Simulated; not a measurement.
# Dy2Zn4H2, PBE +U: a self-consistent calculation at fixed positions

Program: an electronic-structure code (development build), plane waves with its own PAW datasets. The cell is a known structure type with other elements put in, at an estimated volume. It was generated, and needn't be a real material.

## Input

Lengths are in Å, energies in eV and positions fractional. Keys for the starting density, mixing and convergence are left out.

```yaml
crystal:
  lattice:
    - [3.59875351, 0.0, 0.0]
    - [0.0, 3.59875351, 0.0]
    - [0.0, 0.0, 9.12382109]
  atoms:
    - { symbol: Dy, position: [0.25, 0.25, 0.23753], spin: 5.0 }
    - { symbol: Dy, position: [0.75, 0.75, 0.76247], spin: 5.0 }
    - { symbol: Zn, position: [0.75, 0.25, 0.0] }
    - { symbol: Zn, position: [0.25, 0.75, 0.0] }
    - { symbol: Zn, position: [0.75, 0.75, 0.33898] }
    - { symbol: Zn, position: [0.25, 0.25, 0.66102] }
    - { symbol: H, position: [0.75, 0.25, 0.5] }
    - { symbol: H, position: [0.25, 0.75, 0.5] }
kpoints:
  mp_grid: { grid: [5, 5, 2], shift: [0.0, 0.0, 0.5] }
magnetization:
  spin_polarized: true
scf:
  occupations: { method: gaussian, width: 0.0571 }
hamiltonian:
  pseudopotentials: { kind: paw }
  xc: pbe
  hubbard:
    projectors: all-electron-ortho-atomic
    sites: [{ species: Dy, l: f, u_eff: 2.34 }]
basis:
  ecutwfc: 420
```

## Result

- Free energy: -34514.5357 eV per cell, -4314.3170 eV per atom (its zero depends on the PAW datasets)
- Energy extrapolated to zero smearing: -34514.5298 eV per cell
- Valence electrons: 90
- k-points at the start of the run: 25 (the crystal's symmetry wasn't imposed)
- Spin: collinear
- Total spin moment of the cell: about 10.2 μB

Electrons near each atom are the smooth valence density's integral over a sphere (radii in Å: Dy 1.40, Zn 1.40, H 0.66). The spheres may overlap, only waves up to 11 Å⁻¹ are summed, and the values aren't ionic charges. The spin moments are the program's own, from other spheres that don't overlap.

| Atom | Electrons | Spin moment, μB |
|---|---|---|
| Dy 1 | 18.02 | 4.82 |
| Dy 2 | 18.02 | 4.82 |
| Zn 3 | 11.54 | 0.01 |
| Zn 4 | 11.54 | 0.01 |
| Zn 5 | 11.37 | 0.01 |
| Zn 6 | 11.37 | 0.01 |
| H 7 | 0.55 | -0.02 |
| H 8 | 0.55 | -0.02 |

Long-wave Fourier components of the smooth valence density, as its integral over the cell times exp(-iG·r), in electrons:

| h k l | d, Å | Re | Im |
|---|---|---|---|
| 0 0 1 | 9.124 | 11.8 | 0.00 |
| 0 0 2 | 4.562 | -18.4 | 0.00 |
| 0 1 1 | 3.348 | -11.7 | 0.00 |
| 0 1 -1 | 3.348 | 11.7 | 0.00 |
| 1 0 1 | 3.348 | -11.7 | 0.00 |
| 1 0 -1 | 3.348 | 11.7 | 0.00 |
| 0 0 3 | 3.041 | 26.6 | 0.00 |
| 0 1 2 | 2.825 | -18.3 | 0.00 |
| 0 1 -2 | 2.825 | 18.4 | 0.00 |
| 1 0 2 | 2.825 | -18.4 | 0.00 |
| 1 0 -2 | 2.825 | 18.4 | 0.00 |
| 1 1 0 | 2.545 | -20.8 | 0.00 |
| 1 -1 0 | 2.545 | 20.8 | 0.00 |
| 1 1 1 | 2.451 | 19.8 | 0.00 |

A later search on this cell and these settings reached a lower state, so the state above isn't the ground state. An open f shell has many self-consistent states, and a run often ends in a higher one.
